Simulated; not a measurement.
# SnTiPt, PBE: a self-consistent calculation at fixed positions

Program: an electronic-structure code (development build), plane waves with its own PAW datasets. The cell is disordered. It was generated, and needn't be a real material.

## Input

Lengths are in Å, energies in eV and positions fractional. Keys for the starting density, mixing and convergence are left out.

```yaml
crystal:
  lattice:
    - [4.391167, 0.006219, -0.452497]
    - [-0.379835, 3.823114, 0.419463]
    - [-0.184502, -0.052623, 3.563779]
  atoms:
    - { symbol: Sn, position: [0.112756, 0.403318, 0.607162] }
    - { symbol: Ti, position: [0.881106, 0.828023, 0.007152] }
    - { symbol: Pt, position: [0.502487, 0.085834, 0.381861] }
kpoints:
  mp_grid: { grid: [4, 5, 5], shift: [0.5, 0.0, 0.0] }
magnetization:
  spin_polarized: false
scf:
  occupations: { method: fermi_dirac }
  lower_state_search: "off"
hamiltonian:
  pseudopotentials: { kind: paw }
  xc: pbe
basis:
  ecutwfc: 420
```

## Result

- Free energy: -21047.0423 eV per cell, -7015.6808 eV per atom (its zero depends on the PAW datasets)
- Energy extrapolated to zero smearing: -21046.9953 eV per cell
- Valence electrons: 44
- k-points at the start of the run: 50
- Spin: not polarised

Electrons near each atom are the smooth valence density's integral over a sphere (radii in Å: Sn 1.40, Ti 1.40, Pt 1.40). The spheres may overlap, only waves up to 11 Å⁻¹ are summed, and the values aren't ionic charges.

| Atom | Electrons |
|---|---|
| Sn 1 | 12.53 |
| Ti 2 | 10.87 |
| Pt 3 | 17.02 |

Long-wave Fourier components of the smooth valence density, as the integral over the cell of the density times exp(-iG·r), in electrons:

| h k l | d, Å | Re | Im |
|---|---|---|---|
| 1 0 0 | 4.343 | 0.69 | -0.36 |
| 0 1 0 | 3.829 | 7.28 | -4.72 |
| 0 0 1 | 3.514 | -8.23 | -2.97 |
| 1 -1 0 | 3.016 | -4.70 | 0.07 |
| 1 0 -1 | 2.948 | 4.80 | -2.04 |
| 1 1 0 | 2.747 | -17.6 | 12.6 |
| 0 1 1 | 2.704 | 1.26 | 3.23 |
| 1 0 1 | 2.557 | 10.4 | 17.0 |
| 1 -1 -1 | 2.504 | 20.0 | -7.69 |
| 0 1 -1 | 2.487 | 2.05 | 20.4 |
| 1 1 -1 | 2.198 | 5.36 | 1.22 |
| 2 0 0 | 2.171 | 8.64 | -0.60 |
| 1 1 1 | 2.132 | 9.89 | 2.45 |
| 1 -1 1 | 2.121 | 4.58 | -0.34 |

This state isn't known to be the ground state.
